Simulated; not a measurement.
# Sr4Pd4Al2, r2SCAN: a self-consistent calculation at fixed positions

Program: an electronic-structure code (development build), plane waves with its own PAW datasets. The cell is disordered. It was generated, and needn't be a real material.

## Input

Lengths are in Å, energies in eV and positions fractional. Keys for the starting density, mixing and convergence are left out.

```yaml
crystal:
  lattice:
    - [6.380455, 1.139744, -0.344534]
    - [-0.636606, 6.715741, 0.117258]
    - [0.201662, -1.768885, 5.669419]
  atoms:
    - { symbol: Sr, position: [0.771464, 0.038805, 0.016934] }
    - { symbol: Sr, position: [0.030273, 0.636664, 0.663112] }
    - { symbol: Sr, position: [0.532575, 0.629157, 0.64902] }
    - { symbol: Sr, position: [0.180065, 0.92825, 0.350771] }
    - { symbol: Pd, position: [0.316426, 0.32731, 0.817584] }
    - { symbol: Pd, position: [0.722556, 0.505807, 0.178322] }
    - { symbol: Pd, position: [0.582798, 0.135663, 0.487186] }
    - { symbol: Pd, position: [0.121721, 0.321763, 0.199687] }
    - { symbol: Al, position: [0.326425, 0.99726, 0.938085] }
    - { symbol: Al, position: [0.937361, 0.23254, 0.695258] }
kpoints:
  mp_grid: { grid: [3, 3, 3], shift: [0.0, 0.5, 0.0] }
magnetization:
  spin_polarized: false
scf:
  occupations: { method: fermi_dirac }
  lower_state_search: "off"
hamiltonian:
  pseudopotentials: { kind: paw }
  xc: r2scan
basis:
  ecutwfc: 500
```

## Result

- Free energy: -43243.0085 eV per cell, -4324.3009 eV per atom (its zero depends on the PAW datasets)
- Energy extrapolated to zero smearing: -43242.9160 eV per cell
- Valence electrons: 118
- k-points at the start of the run: 14
- Spin: not polarised

Electrons near each atom are the smooth valence density's integral over a sphere (radii in Å: Sr 1.40, Pd 1.40, Al 1.40). The spheres may overlap, only waves up to 11 Å⁻¹ are summed, and the values aren't ionic charges.

| Atom | Electrons |
|---|---|
| Sr 1 | 8.18 |
| Sr 2 | 8.19 |
| Sr 3 | 8.16 |
| Sr 4 | 8.16 |
| Pd 5 | 17.35 |
| Pd 6 | 17.12 |
| Pd 7 | 17.21 |
| Pd 8 | 17.25 |
| Al 9 | 2.18 |
| Al 10 | 2.03 |

Long-wave Fourier components of the smooth valence density, as its integral over the cell times exp(-iG·r), in electrons:

| h k l | d, Å | Re | Im |
|---|---|---|---|
| 1 0 0 | 6.462 | -6.34 | -2.28 |
| 0 1 0 | 6.458 | -13.6 | -29.5 |
| 0 0 1 | 5.693 | -1.72 | -7.99 |
| 0 1 -1 | 5.021 | -5.76 | -6.72 |
| 1 1 0 | 4.722 | -16.2 | 5.64 |
| 1 -1 0 | 4.428 | 6.60 | -4.42 |
| 1 0 -1 | 4.379 | -1.15 | 11.9 |
| 1 0 1 | 4.172 | 22.8 | -14.2 |
| 1 1 -1 | 4.156 | 22.3 | -8.81 |
| 1 -1 1 | 3.797 | 14.3 | 17.3 |
| 0 1 1 | 3.780 | -16.9 | -4.78 |
| 1 1 1 | 3.270 | -29.4 | -8.80 |
| 1 -1 -1 | 3.255 | 22.1 | 4.02 |
| 2 0 0 | 3.231 | -11.9 | -23.4 |

This state isn't known to be the ground state.
